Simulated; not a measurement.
# La2Ru2Si2, a composed functional: a self-consistent calculation at fixed positions

Program: an electronic-structure code (development build), plane waves with its own PAW datasets. The cell is a slab in vacuum. It was generated, and needn't be a real material.

## Input

Lengths are in Å, energies in eV and positions fractional. Keys for the starting density, mixing and convergence are left out.

```yaml
crystal:
  lattice:
    - [8.385069, 0.0, 0.0]
    - [-0.0882, -4.272813, 0.0]
    - [0.0, 0.0, 19.41539731]
  atoms:
    - { symbol: La, position: [0.001669, 0.756034, 0.50800532] }
    - { symbol: La, position: [0.513869, 0.774015, 0.50282149] }
    - { symbol: Ru, position: [0.236801, 0.230598, 0.56220314] }
    - { symbol: Ru, position: [0.756359, 0.252888, 0.44454638] }
    - { symbol: Si, position: [0.748908, 0.228655, 0.5608232] }
    - { symbol: Si, position: [0.2544, 0.252825, 0.43779686] }
kpoints:
  mp_grid: { grid: [2, 4, 1], shift: [0.5, 0.0, 0.0] }
magnetization:
  spin_polarized: false
scf:
  occupations: { method: fermi_dirac, width: 0.0774 }
  lower_state_search: "off"
hamiltonian:
  pseudopotentials: { kind: paw }
  xc:
    exchange: { pbe: { weight: 1.0, kappa: 1.003, mu: 0.2615 } }
    correlation: pbesol
efield:
  axis: 3
  dipole_correction: true
basis:
  ecutwfc: 420
```

## Result

- Free energy: -25744.8483 eV per cell, -4290.8080 eV per atom (its zero depends on the PAW datasets)
- Energy extrapolated to zero smearing: -25744.7534 eV per cell
- Valence electrons: 62
- k-points at the start of the run: 4
- Spin: not polarised

Electrons near each atom are the smooth valence density's integral over a sphere (radii in Å: La 1.40, Ru 1.40, Si 1.40). The spheres may overlap, only waves up to 11 Å⁻¹ are summed, and the values aren't ionic charges.

| Atom | Electrons |
|---|---|
| La 1 | 8.21 |
| La 2 | 8.18 |
| Ru 3 | 14.94 |
| Ru 4 | 15.04 |
| Si 5 | 3.31 |
| Si 6 | 3.05 |

Long-wave Fourier components of the smooth valence density, as its integral over the cell times exp(-iG·r), in electrons:

| h k l | d, Å | Re | Im |
|---|---|---|---|
| 0 0 1 | 19.415 | -58.0 | 1.32 |
| 0 0 2 | 9.708 | 47.1 | -2.24 |
| 1 0 0 | 8.383 | 1.76 | 0.76 |
| 1 0 1 | 7.697 | 6.39 | -0.39 |
| 1 0 -1 | 7.697 | -9.62 | -1.56 |
| 0 0 3 | 6.472 | -32.3 | 2.54 |
| 1 0 2 | 6.345 | -13.5 | 0.47 |
| 1 0 -2 | 6.345 | 15.9 | 2.59 |
| 1 0 3 | 5.123 | 18.4 | -0.84 |
| 1 0 -3 | 5.123 | -19.7 | -3.53 |
| 0 0 4 | 4.854 | 17.1 | -2.20 |
| 0 1 0 | 4.273 | 2.77 | -16.4 |
| 1 0 4 | 4.201 | -20.3 | 1.24 |
| 1 0 -4 | 4.201 | 20.4 | 4.08 |

This state isn't known to be the ground state.
